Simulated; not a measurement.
# Zr8O16, PBE +U: a self-consistent calculation at fixed positions

Program: an electronic-structure code (development build), plane waves with its own PAW datasets. The cell is a crystal's, with a point defect. It was generated, and needn't be a real material.

## Input

Lengths are in Å, energies in eV and positions fractional. Keys for the starting density, mixing and convergence are left out.

```yaml
crystal:
  lattice:
    - [0.0, 5.14730675, 5.14730675]
    - [5.14730675, 0.0, 5.14730675]
    - [5.14730675, 5.14730675, 0.0]
  atoms:
    - { symbol: Zr, position: [0.00380038, 0.00380038, 0.00380038] }
    - { symbol: Zr, position: [0.00380038, 0.00380038, 0.488598859] }
    - { symbol: Zr, position: [0.00380038, 0.488598859, 0.00380038] }
    - { symbol: Zr, position: [0.0, 0.5, 0.5] }
    - { symbol: Zr, position: [0.488598859, 0.00380038, 0.00380038] }
    - { symbol: Zr, position: [0.5, 0.0, 0.5] }
    - { symbol: Zr, position: [0.5, 0.5, 0.0] }
    - { symbol: Zr, position: [0.5, 0.5, 0.5] }
    - { symbol: O, position: [0.125, 0.125, 0.125] }
    - { symbol: O, position: [0.125, 0.125, 0.625] }
    - { symbol: O, position: [0.125, 0.625, 0.125] }
    - { symbol: O, position: [0.125, 0.625, 0.625] }
    - { symbol: O, position: [0.625, 0.125, 0.125] }
    - { symbol: O, position: [0.625, 0.125, 0.625] }
    - { symbol: O, position: [0.625, 0.625, 0.125] }
    - { symbol: O, position: [0.625, 0.625, 0.625] }
    - { symbol: O, position: [0.375, 0.375, 0.375] }
    - { symbol: O, position: [0.375, 0.375, 0.875] }
    - { symbol: O, position: [0.375, 0.875, 0.375] }
    - { symbol: O, position: [0.375, 0.875, 0.875] }
    - { symbol: O, position: [0.875, 0.375, 0.375] }
    - { symbol: O, position: [0.875, 0.375, 0.875] }
    - { symbol: O, position: [0.875, 0.875, 0.375] }
    - { symbol: O, position: [0.875, 0.875, 0.875], spin: 1.0 }
kpoints:
  mp_grid: { grid: [3, 3, 3], shift: [0.0, 0.0, 0.0] }
magnetization:
  spin_polarized: true
scf:
  occupations: { method: fermi_dirac, width: 0.0923 }
hamiltonian:
  pseudopotentials: { kind: paw }
  xc: pbe
  hubbard:
    projectors: all-electron-ortho-atomic
    sites: [{ species: O, l: p, u_eff: 7.66 }]
basis:
  ecutwfc: 420
total_charge: 1
```

## Result

- Free energy: -42552.5123 eV per cell, -1773.0213 eV per atom (its zero depends on the PAW datasets)
- Energy extrapolated to zero smearing: -42552.5122 eV per cell
- Valence electrons: 191
- k-points at the start of the run: 14 (the crystal's symmetry wasn't imposed)
- Spin: collinear
- Total spin moment of the cell: about 0.9 μB

Electrons near each atom are the smooth valence density's integral over a sphere (radii in Å: Zr 1.40, O 0.95). The spheres may overlap, only waves up to 11 Å⁻¹ are summed, and the values aren't ionic charges. The spin moments are the program's own, from other spheres that don't overlap.

| Atom | Electrons | Spin moment, μB |
|---|---|---|
| Zr 1 | 9.86 | 0.00 |
| Zr 2 | 9.86 | 0.00 |
| Zr 3 | 9.86 | 0.00 |
| Zr 4 | 9.83 | 0.00 |
| Zr 5 | 9.86 | 0.00 |
| Zr 6 | 9.83 | 0.00 |
| Zr 7 | 9.83 | 0.00 |
| Zr 8 | 9.83 | 0.00 |
| O 9 | 5.91 | 0.02 |
| O 10 | 5.85 | 0.07 |
| O 11 | 5.86 | 0.00 |
| O 12 | 5.86 | 0.00 |
| O 13 | 5.86 | 0.00 |
| O 14 | 5.86 | 0.00 |
| O 15 | 5.85 | 0.07 |
| O 16 | 5.87 | 0.00 |
| O 17 | 5.86 | 0.01 |
| O 18 | 5.87 | 0.00 |
| O 19 | 5.87 | 0.00 |
| O 20 | 5.87 | 0.00 |
| O 21 | 5.87 | 0.00 |
| O 22 | 5.87 | 0.00 |
| O 23 | 5.87 | 0.00 |
| O 24 | 5.60 | 0.79 |

Long-wave Fourier components of the smooth valence density, as its integral over the cell times exp(-iG·r), in electrons:

| h k l | d, Å | Re | Im |
|---|---|---|---|
| 0 0 1 | 5.944 | -0.18 | -1.45 |
| 0 1 0 | 5.944 | -0.18 | -1.45 |
| 1 0 0 | 5.944 | -0.18 | -1.45 |
| 1 1 1 | 5.944 | 0.18 | -1.45 |
| 0 1 1 | 5.147 | 0.00 | -1.90 |
| 1 0 1 | 5.147 | 0.00 | -1.90 |
| 1 1 0 | 5.147 | 0.00 | -1.77 |
| 0 1 -1 | 3.640 | -0.17 | 0.00 |
| 1 0 -1 | 3.640 | -0.17 | 0.00 |
| 1 1 2 | 3.640 | 0.33 | 0.00 |
| 1 2 1 | 3.640 | 0.17 | 0.00 |
| 1 -1 0 | 3.640 | -0.33 | 0.00 |
| 2 1 1 | 3.640 | 0.17 | 0.00 |
| 0 1 2 | 3.104 | 0.15 | -0.47 |

This state isn't known to be the ground state.
